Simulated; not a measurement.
# Sr2H2C2, r2SCAN: a self-consistent calculation at fixed positions

Program: an electronic-structure code (development build), plane waves with its own PAW datasets. The cell is a known structure type with other elements put in, then strained and with its atoms displaced. It was generated, and needn't be a real material.

## Input

Lengths are in Å, energies in eV and positions fractional. Keys for the starting density, mixing and convergence are left out.

```yaml
crystal:
  lattice:
    - [3.633205, 0.001097, 0.001383]
    - [0.001097, 3.558908, 0.022958]
    - [0.002674, 0.044383, 6.993649]
  atoms:
    - { symbol: Sr, position: [0.995748, 0.503035, 0.198641] }
    - { symbol: Sr, position: [0.490021, 0.000734, 0.800906] }
    - { symbol: H, position: [0.009237, 0.991153, 0.993105] }
    - { symbol: H, position: [0.499374, 0.496883, 0.005419] }
    - { symbol: C, position: [0.00163, 0.501881, 0.700387] }
    - { symbol: C, position: [0.502867, 0.009498, 0.298554] }
kpoints:
  mp_grid: { grid: [5, 5, 3], shift: [0.0, 0.5, 0.5] }
magnetization:
  spin_polarized: false
scf:
  occupations: { method: gaussian, width: 0.2062 }
  lower_state_search: "off"
hamiltonian:
  pseudopotentials: { kind: paw }
  xc: r2scan
basis:
  ecutwfc: 500
```

## Result

- Free energy: -7636.6615 eV per cell, -1272.7769 eV per atom (its zero depends on the PAW datasets)
- Energy extrapolated to zero smearing: -7636.5979 eV per cell
- Valence electrons: 30
- k-points at the start of the run: 38
- Spin: not polarised

Electrons near each atom are the smooth valence density's integral over a sphere (radii in Å: Sr 1.40, H 0.66, C 1.06). The spheres may overlap, only waves up to 11 Å⁻¹ are summed, and the values aren't ionic charges.

| Atom | Electrons |
|---|---|
| Sr 1 | 8.25 |
| Sr 2 | 8.25 |
| H 3 | 0.68 |
| H 4 | 0.68 |
| C 5 | 3.20 |
| C 6 | 3.20 |

Long-wave Fourier components of the smooth valence density, as its integral over the cell times exp(-iG·r), in electrons:

| h k l | d, Å | Re | Im |
|---|---|---|---|
| 0 0 1 | 6.993 | 5.07 | 0.01 |
| 1 0 0 | 3.633 | 0.01 | -0.24 |
| 0 1 0 | 3.559 | 0.00 | -0.02 |
| 0 0 2 | 3.497 | -11.5 | -0.04 |
| 1 0 1 | 3.225 | 0.50 | -5.03 |
| 1 0 -1 | 3.223 | -0.50 | 4.80 |
| 0 1 1 | 3.188 | -0.06 | 5.07 |
| 0 1 -1 | 3.155 | 0.06 | -4.83 |
| 1 1 0 | 2.543 | -9.47 | -0.04 |
| 1 -1 0 | 2.542 | -9.46 | -0.57 |
| 1 0 2 | 2.520 | 0.19 | -6.26 |
| 1 0 -2 | 2.518 | -0.15 | 6.35 |
| 0 1 2 | 2.510 | 0.10 | 6.54 |
| 0 1 -2 | 2.478 | -0.15 | -6.30 |

This state isn't known to be the ground state.
